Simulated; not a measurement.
# Ce2Pt6, PBE: a self-consistent calculation at fixed positions

Program: an electronic-structure code (development build), plane waves with its own PAW datasets. The cell is strained, with displaced atoms. It was generated, and needn't be a real material.

## Input

Lengths are in Å, energies in eV and positions fractional. Keys for the starting density, mixing and convergence are left out.

```yaml
crystal:
  lattice:
    - [8.322708, 0.034294, 0.129354]
    - [0.017147, 4.223022, 0.006489]
    - [0.064677, 0.006489, 4.108078]
  atoms:
    - { symbol: Ce, position: [0.002599, 0.006281, 0.001137] }
    - { symbol: Ce, position: [0.493684, 0.002531, 0.005929] }
    - { symbol: Pt, position: [0.994929, 0.480989, 0.499295] }
    - { symbol: Pt, position: [0.499464, 0.497627, 0.51398] }
    - { symbol: Pt, position: [0.255379, 0.983507, 0.475511] }
    - { symbol: Pt, position: [0.763209, 0.011303, 0.499504] }
    - { symbol: Pt, position: [0.244906, 0.489405, 0.998272] }
    - { symbol: Pt, position: [0.755759, 0.513011, 0.014009] }
kpoints:
  mp_grid: { grid: [2, 4, 5], shift: [0.5, 0.5, 0.5] }
magnetization:
  spin_polarized: true
scf:
  occupations: { method: cold, width: 0.058 }
hamiltonian:
  pseudopotentials: { kind: paw }
  xc: pbe
basis:
  ecutwfc: 420
```

## Result

- Free energy: -88296.6585 eV per cell, -11037.0823 eV per atom (its zero depends on the PAW datasets)
- Energy extrapolated to zero smearing: -88296.6595 eV per cell
- Valence electrons: 132
- k-points at the start of the run: 20
- Spin: collinear, with every site's spin moment under 0.01 μB

Electrons near each atom are the smooth valence density's integral over a sphere (radii in Å: Ce 1.40, Pt 1.40). The spheres may overlap, only waves up to 11 Å⁻¹ are summed, and the values aren't ionic charges.

| Atom | Electrons |
|---|---|
| Ce 1 | 9.58 |
| Ce 2 | 9.53 |
| Pt 3 | 17.02 |
| Pt 4 | 16.96 |
| Pt 5 | 17.01 |
| Pt 6 | 16.99 |
| Pt 7 | 17.00 |
| Pt 8 | 16.97 |

Long-wave Fourier components of the smooth valence density, as its integral over the cell times exp(-iG·r), in electrons:

| h k l | d, Å | Re | Im |
|---|---|---|---|
| 1 0 0 | 8.319 | 1.97 | -0.15 |
| 0 1 0 | 4.223 | -13.2 | -1.61 |
| 2 0 0 | 4.160 | -13.0 | 4.62 |
| 0 0 1 | 4.107 | -13.1 | -2.36 |
| 1 1 0 | 3.778 | 0.23 | -2.33 |
| 1 -1 0 | 3.753 | -0.49 | 0.92 |
| 1 0 1 | 3.729 | -0.45 | -1.86 |
| 1 0 -1 | 3.638 | 0.89 | 0.10 |
| 2 1 0 | 2.975 | -12.3 | -0.32 |
| 2 0 1 | 2.969 | -12.5 | 0.26 |
| 2 -1 0 | 2.951 | -12.4 | 4.11 |
| 0 1 1 | 2.948 | -12.1 | -0.95 |
| 0 1 -1 | 2.940 | -12.6 | 2.97 |
| 2 0 -1 | 2.878 | -12.8 | -5.99 |

This state isn't known to be the ground state. An open f shell has many self-consistent states, and a run often ends in a higher one.
